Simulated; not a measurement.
# K2Nd2P4, PBE +U: a self-consistent calculation at fixed positions

Program: an electronic-structure code (development build), plane waves with its own PAW datasets. The cell is a known structure type with other elements put in, at an estimated volume. It was generated, and needn't be a real material.

## Input

Lengths are in Å, energies in eV and positions fractional. Keys for the starting density, mixing and convergence are left out.

```yaml
crystal:
  lattice:
    - [2.02012744, 3.49896609, 0.0]
    - [6.06038231, -3.49896609, 0.0]
    - [-2.02012744, 1.16632203, 7.08531578]
  atoms:
    - { symbol: K, position: [0.0, 0.0, 0.0] }
    - { symbol: K, position: [0.5, 0.5, 0.0] }
    - { symbol: Nd, position: [0.0, 0.5, 0.5], spin: 3.0 }
    - { symbol: Nd, position: [0.5, 0.0, 0.5], spin: 3.0 }
    - { symbol: P, position: [0.0, 0.23595, 0.70785] }
    - { symbol: P, position: [0.5, 0.73595, 0.70785] }
    - { symbol: P, position: [0.0, 0.76405, 0.29215] }
    - { symbol: P, position: [0.5, 0.26405, 0.29215] }
kpoints:
  mp_grid: { grid: [5, 3, 3], shift: [0.0, 0.5, 0.5] }
magnetization:
  spin_polarized: true
scf:
  occupations: { method: fermi_dirac }
hamiltonian:
  pseudopotentials: { kind: paw }
  xc: pbe
  hubbard:
    projectors: all-electron-ortho-atomic
    sites: [{ species: Nd, l: f, u_eff: 2.7 }]
basis:
  ecutwfc: 420
```

## Result

- Free energy: -20762.8343 eV per cell, -2595.3543 eV per atom (its zero depends on the PAW datasets)
- Energy extrapolated to zero smearing: -20762.7155 eV per cell
- Valence electrons: 66
- k-points at the start of the run: 23 (the crystal's symmetry wasn't imposed)
- Spin: collinear
- Total spin moment of the cell: about 5.6 μB

Electrons near each atom are the smooth valence density's integral over a sphere (radii in Å: K 1.40, Nd 1.40, P 1.39). The spheres may overlap, only waves up to 11 Å⁻¹ are summed, and the values aren't ionic charges. The spin moments are the program's own, from other spheres that don't overlap.

| Atom | Electrons | Spin moment, μB |
|---|---|---|
| K 1 | 7.92 | -0.01 |
| K 2 | 7.92 | -0.01 |
| Nd 3 | 11.66 | 2.91 |
| Nd 4 | 11.66 | 2.91 |
| P 5 | 4.44 | -0.07 |
| P 6 | 4.44 | -0.07 |
| P 7 | 4.44 | -0.07 |
| P 8 | 4.44 | -0.07 |

Long-wave Fourier components of the smooth valence density, as its integral over the cell times exp(-iG·r), in electrons:

| h k l | d, Å | Re | Im |
|---|---|---|---|
| 0 0 1 | 7.085 | -12.6 | 0.00 |
| 0 0 2 | 3.543 | 18.7 | 0.00 |
| 1 -1 0 | 3.453 | -3.01 | 0.00 |
| 1 1 0 | 3.453 | -3.01 | 0.00 |
| 0 2 -1 | 3.453 | -3.00 | 0.00 |
| 1 -1 1 | 3.324 | 17.0 | 0.00 |
| 1 1 -1 | 3.324 | 17.0 | 0.00 |
| 0 2 0 | 3.324 | 17.1 | 0.00 |
| 1 -1 -1 | 2.922 | 28.8 | 0.00 |
| 1 1 1 | 2.922 | 28.7 | 0.00 |
| 0 2 -2 | 2.922 | 28.8 | 0.00 |
| 1 -1 2 | 2.702 | 0.25 | 0.00 |
| 1 1 -2 | 2.702 | 0.28 | 0.00 |
| 0 2 1 | 2.702 | 0.24 | 0.00 |

This state isn't known to be the ground state. An open f shell has many self-consistent states, and a run often ends in a higher one.
